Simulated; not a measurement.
# Ba2WO6Fe, PBE: a self-consistent calculation at fixed positions

Program: an electronic-structure code (development build), plane waves with its own PAW datasets. The cell matches entry 1533031 of the Crystallography Open Database, at 0.973 times its volume per atom.

## Input

Lengths are in Å, energies in eV and positions fractional. Keys for the starting density, mixing and convergence are left out.

```yaml
crystal:
  lattice:
    - [0.0, 4.03063541, 4.03063541]
    - [4.03063541, 0.0, 4.03063541]
    - [4.03063541, 4.03063541, 0.0]
  atoms:
    - { symbol: Ba, position: [0.25, 0.25, 0.25] }
    - { symbol: Ba, position: [0.75, 0.75, 0.75] }
    - { symbol: W, position: [0.0, 0.0, 0.0] }
    - { symbol: O, position: [0.7682, 0.2318, 0.2318] }
    - { symbol: O, position: [0.2318, 0.7682, 0.2318] }
    - { symbol: O, position: [0.2318, 0.7682, 0.7682] }
    - { symbol: O, position: [0.7682, 0.2318, 0.7682] }
    - { symbol: O, position: [0.2318, 0.2318, 0.7682] }
    - { symbol: O, position: [0.7682, 0.7682, 0.2318] }
    - { symbol: Fe, position: [0.5, 0.5, 0.5] }
kpoints:
  mp_grid: { grid: [4, 4, 4], shift: [0.0, 0.0, 0.0] }
magnetization:
  spin_polarized: true
scf:
  occupations: { method: fermi_dirac }
hamiltonian:
  pseudopotentials: { kind: paw }
  xc: pbe
total_charge: -2
basis:
  ecutwfc: 420
```

## Result

- Free energy: -30148.3705 eV per cell, -3014.8371 eV per atom (its zero depends on the PAW datasets)
- Energy extrapolated to zero smearing: -30148.2926 eV per cell
- Valence electrons: 88
- k-points at the start of the run: 8
- Spin: collinear
- Total spin moment of the cell: about 2.2 μB

Electrons near each atom are the smooth valence density's integral over a sphere (radii in Å: Ba 1.40, W 1.40, O 0.95, Fe 1.40). The spheres may overlap, only waves up to 11 Å⁻¹ are summed, and the values aren't ionic charges. The spin moments are the program's own, from other spheres that don't overlap.

| Atom | Electrons | Spin moment, μB |
|---|---|---|
| Ba 1 | 7.54 | -0.03 |
| Ba 2 | 7.54 | -0.03 |
| W 3 | 14.50 | -0.25 |
| O 4 | 5.84 | 0.02 |
| O 5 | 5.84 | 0.02 |
| O 6 | 5.84 | 0.02 |
| O 7 | 5.84 | 0.02 |
| O 8 | 5.84 | 0.02 |
| O 9 | 5.84 | 0.02 |
| Fe 10 | 15.71 | 2.73 |

Long-wave Fourier components of the smooth valence density, as its integral over the cell times exp(-iG·r), in electrons:

| h k l | d, Å | Re | Im |
|---|---|---|---|
| 0 0 1 | 4.654 | 0.27 | 0.00 |
| 0 1 0 | 4.654 | 0.27 | 0.00 |
| 1 0 0 | 4.654 | 0.27 | 0.00 |
| 1 1 1 | 4.654 | 0.27 | 0.00 |
| 0 1 1 | 4.031 | 22.6 | 0.00 |
| 1 0 1 | 4.031 | 22.6 | 0.00 |
| 1 1 0 | 4.031 | 22.6 | 0.00 |
| 0 1 -1 | 2.850 | 15.9 | 0.00 |
| 1 0 -1 | 2.850 | 15.9 | 0.00 |
| 1 1 2 | 2.850 | 15.9 | 0.00 |
| 1 2 1 | 2.850 | 15.9 | 0.00 |
| 1 -1 0 | 2.850 | 15.9 | 0.00 |
| 2 1 1 | 2.850 | 15.9 | 0.00 |
| 0 1 2 | 2.431 | -5.32 | 0.00 |

This state isn't known to be the ground state.
